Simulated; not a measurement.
# AuCd, RPBE: a self-consistent calculation at fixed positions

Program: an electronic-structure code (development build), plane waves with its own PAW datasets. The cell is a known structure type with other elements put in, then strained and with its atoms displaced. It was generated, and needn't be a real material.

## Input

Lengths are in Å, energies in eV and positions fractional. Keys for the starting density, mixing and convergence are left out.

```yaml
crystal:
  lattice:
    - [3.217054, -0.001065, -0.0153]
    - [-0.001065, 3.168799, 0.03977]
    - [-0.0153, 0.03977, 3.324341]
  atoms:
    - { symbol: Au, position: [0.976966, 0.996723, 0.01473] }
    - { symbol: Cd, position: [0.513514, 0.552639, 0.554518] }
kpoints:
  mp_grid: { grid: [6, 6, 5], shift: [0.0, 0.5, 0.5] }
magnetization:
  spin_polarized: false
scf:
  occupations: { method: gaussian, width: 0.2799 }
  lower_state_search: "off"
hamiltonian:
  pseudopotentials: { kind: paw }
  xc: rpbe
basis:
  ecutwfc: 420
```

## Result

- Free energy: -21425.9108 eV per cell, -10712.9554 eV per atom (its zero depends on the PAW datasets)
- Energy extrapolated to zero smearing: -21425.9021 eV per cell
- Valence electrons: 39
- k-points at the start of the run: 90
- Spin: not polarised

Electrons near each atom are the smooth valence density's integral over a sphere (radii in Å: Au 1.40, Cd 1.40). The spheres may overlap, only waves up to 11 Å⁻¹ are summed, and the values aren't ionic charges.

| Atom | Electrons |
|---|---|
| Au 1 | 18.01 |
| Cd 2 | 19.00 |

Long-wave Fourier components of the smooth valence density, as its integral over the cell times exp(-iG·r), in electrons:

| h k l | d, Å | Re | Im |
|---|---|---|---|
| 0 0 1 | 3.324 | -0.82 | 3.65 |
| 1 0 0 | 3.217 | -1.71 | 3.00 |
| 0 1 0 | 3.168 | -0.91 | 4.80 |
| 1 0 -1 | 2.322 | 19.1 | 4.85 |
| 0 1 1 | 2.322 | 17.3 | -7.41 |
| 1 0 1 | 2.301 | 18.5 | -4.01 |
| 0 1 -1 | 2.266 | 19.1 | 1.09 |
| 1 -1 0 | 2.258 | 18.7 | 3.63 |
| 1 1 0 | 2.257 | 18.0 | -2.87 |
| 1 -1 -1 | 1.889 | -0.93 | -3.40 |
| 1 1 1 | 1.877 | 0.09 | 6.33 |
| 1 1 -1 | 1.858 | -2.41 | 2.19 |
| 1 -1 1 | 1.847 | -2.19 | 1.00 |
| 0 0 2 | 1.662 | 10.3 | -5.38 |

This state isn't known to be the ground state.
